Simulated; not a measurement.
# O6BSn3Sr3, r2SCAN: a self-consistent calculation at fixed positions

Program: an electronic-structure code (development build), plane waves with its own PAW datasets. The system is an isolated atom, molecule or cluster in a periodic box.

## Input

Lengths are in Å, energies in eV and positions fractional. Keys for the starting density, mixing and convergence are left out.

```yaml
crystal:
  lattice:
    - [15.380056, 0.0, 0.0]
    - [0.0, 15.380056, 0.0]
    - [0.0, 0.0, 15.380056]
  atoms:
    - { symbol: O, position: [0.57913871, 0.478186946, 0.483115535] }
    - { symbol: O, position: [0.47932132, 0.579442651, 0.483115535] }
    - { symbol: B, position: [0.5, 0.5, 0.5] }
    - { symbol: Sn, position: [0.5, 0.679531451, 0.399396727] }
    - { symbol: O, position: [0.441539971, 0.442370434, 0.483115535] }
    - { symbol: Sn, position: [0.344521199, 0.410234364, 0.399396727] }
    - { symbol: O, position: [0.52067868, 0.600088651, 0.667437615] }
    - { symbol: O, position: [0.402981228, 0.467863781, 0.667437615] }
    - { symbol: Sr, position: [0.344521199, 0.589765651, 0.575276575] }
    - { symbol: Sn, position: [0.655478801, 0.410234364, 0.399396727] }
    - { symbol: Sr, position: [0.655478801, 0.589765651, 0.575276575] }
    - { symbol: O, position: [0.576340091, 0.432047269, 0.667437615] }
    - { symbol: Sr, position: [0.5, 0.320468564, 0.575276575] }
kpoints:
  mp_grid: { grid: [1, 1, 1], shift: [0.0, 0.0, 0.0] }
magnetization:
  spin_polarized: true
scf:
  occupations: { method: fermi_dirac, width: 0.0361 }
hamiltonian:
  pseudopotentials: { kind: paw }
  xc: r2scan
basis:
  ecutwfc: 500
```

## Result

- Free energy: -32339.9442 eV per cell, -2487.6880 eV per atom (its zero depends on the PAW datasets)
- Energy extrapolated to zero smearing: -32339.9385 eV per cell
- Valence electrons: 111
- k-points at the start of the run: 1
- Spin: collinear
- Total spin moment of the cell: about -1.0 μB

Electrons near each atom are the smooth valence density's integral over a sphere (radii in Å: O 0.95, B 1.15, Sn 1.40, Sr 1.40). The spheres may overlap, only waves up to 11 Å⁻¹ are summed, and the values aren't ionic charges. The spin moments are the program's own, from other spheres that don't overlap.

| Atom | Electrons | Spin moment, μB |
|---|---|---|
| O 1 | 6.03 | 0.06 |
| O 2 | 6.03 | -0.05 |
| B 3 | 6.57 | 0.00 |
| Sn 4 | 12.17 | -0.09 |
| O 5 | 6.03 | 0.06 |
| Sn 6 | 12.16 | 0.09 |
| O 7 | 5.33 | -0.94 |
| O 8 | 5.33 | -0.91 |
| Sr 9 | 7.95 | 0.02 |
| Sn 10 | 12.16 | 0.09 |
| Sr 11 | 7.95 | 0.00 |
| O 12 | 5.33 | -0.91 |
| Sr 13 | 7.95 | 0.03 |

Long-wave Fourier components of the smooth valence density, as its integral over the cell times exp(-iG·r), in electrons:

| h k l | d, Å | Re | Im |
|---|---|---|---|
| 0 0 1 | 15.380 | -87.7 | 2.21 |
| 0 1 0 | 15.380 | -85.2 | -1.09 |
| 1 0 0 | 15.380 | -85.2 | 0.05 |
| 0 1 1 | 10.875 | 65.4 | -3.75 |
| 0 1 -1 | 10.875 | 68.8 | 5.18 |
| 1 0 1 | 10.875 | 67.0 | -4.45 |
| 1 0 -1 | 10.875 | 67.2 | 4.46 |
| 1 1 0 | 10.875 | 63.9 | -1.99 |
| 1 -1 0 | 10.875 | 63.9 | 2.20 |
| 1 1 1 | 8.880 | -53.5 | 7.45 |
| 1 1 -1 | 8.880 | -46.7 | -4.66 |
| 1 -1 1 | 8.880 | -47.2 | 4.69 |
| 1 -1 -1 | 8.880 | -53.1 | -7.42 |
| 0 0 2 | 7.690 | 36.5 | 5.01 |

This state isn't known to be the ground state.
